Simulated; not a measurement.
# La2S4Rb2, PBE: a self-consistent calculation at fixed positions

Program: an electronic-structure code (development build), plane waves with its own PAW datasets. The cell is strained, with displaced atoms. It was generated, and needn't be a real material.

## Input

Lengths are in Å, energies in eV and positions fractional. Keys for the starting density, mixing and convergence are left out.

```yaml
crystal:
  lattice:
    - [6.553011, 3.717983, 0.007889]
    - [-2.211679, 3.765341, 0.017664]
    - [2.175642, 1.270596, 7.68109]
  atoms:
    - { symbol: La, position: [0.030013, 0.525639, 0.507617] }
    - { symbol: La, position: [0.51287, 0.985058, 0.454183] }
    - { symbol: S, position: [0.283824, 0.472807, 0.694531] }
    - { symbol: S, position: [0.771249, 0.977365, 0.672327] }
    - { symbol: S, position: [0.21555, 0.994129, 0.320866] }
    - { symbol: S, position: [0.769703, 0.535126, 0.257417] }
    - { symbol: Rb, position: [0.982511, 0.014359, 0.005579] }
    - { symbol: Rb, position: [0.47445, 0.515889, 0.024454] }
kpoints:
  mp_grid: { grid: [3, 4, 3], shift: [0.5, 0.5, 0.0] }
magnetization:
  spin_polarized: false
scf:
  occupations: { method: fermi_dirac }
  lower_state_search: "off"
hamiltonian:
  pseudopotentials: { kind: paw }
  xc: pbe
basis:
  ecutwfc: 420
```

## Result

- Free energy: -22657.4041 eV per cell, -2832.1755 eV per atom (its zero depends on the PAW datasets)
- Energy extrapolated to zero smearing: -22657.4041 eV per cell
- Valence electrons: 64
- k-points at the start of the run: 18
- Spin: not polarised

Electrons near each atom are the smooth valence density's integral over a sphere (radii in Å: La 1.40, S 1.32, Rb 1.40). The spheres may overlap, only waves up to 11 Å⁻¹ are summed, and the values aren't ionic charges.

| Atom | Electrons |
|---|---|
| La 1 | 8.22 |
| La 2 | 8.12 |
| S 3 | 5.31 |
| S 4 | 5.30 |
| S 5 | 5.45 |
| S 6 | 5.32 |
| Rb 7 | 7.49 |
| Rb 8 | 7.46 |

Long-wave Fourier components of the smooth valence density, as its integral over the cell times exp(-iG·r), in electrons:

| h k l | d, Å | Re | Im |
|---|---|---|---|
| 0 0 1 | 7.678 | -9.50 | -3.93 |
| 1 0 0 | 7.156 | 1.38 | -1.08 |
| 1 0 1 | 6.311 | 0.41 | 3.33 |
| 1 0 -1 | 4.570 | -1.25 | 0.40 |
| 0 1 0 | 4.366 | 0.15 | 2.71 |
| 1 0 2 | 3.934 | 3.31 | -3.34 |
| 0 0 2 | 3.839 | 9.65 | -1.76 |
| 0 1 1 | 3.809 | -0.41 | -2.61 |
| 0 1 -1 | 3.782 | -2.95 | -0.40 |
| 1 -1 0 | 3.755 | 2.99 | 3.16 |
| 2 0 1 | 3.719 | 1.81 | 3.39 |
| 1 1 0 | 3.700 | -0.10 | 2.49 |
| 1 -1 1 | 3.604 | 6.58 | 1.71 |
| 2 0 0 | 3.578 | 6.48 | 1.72 |

This state isn't known to be the ground state.
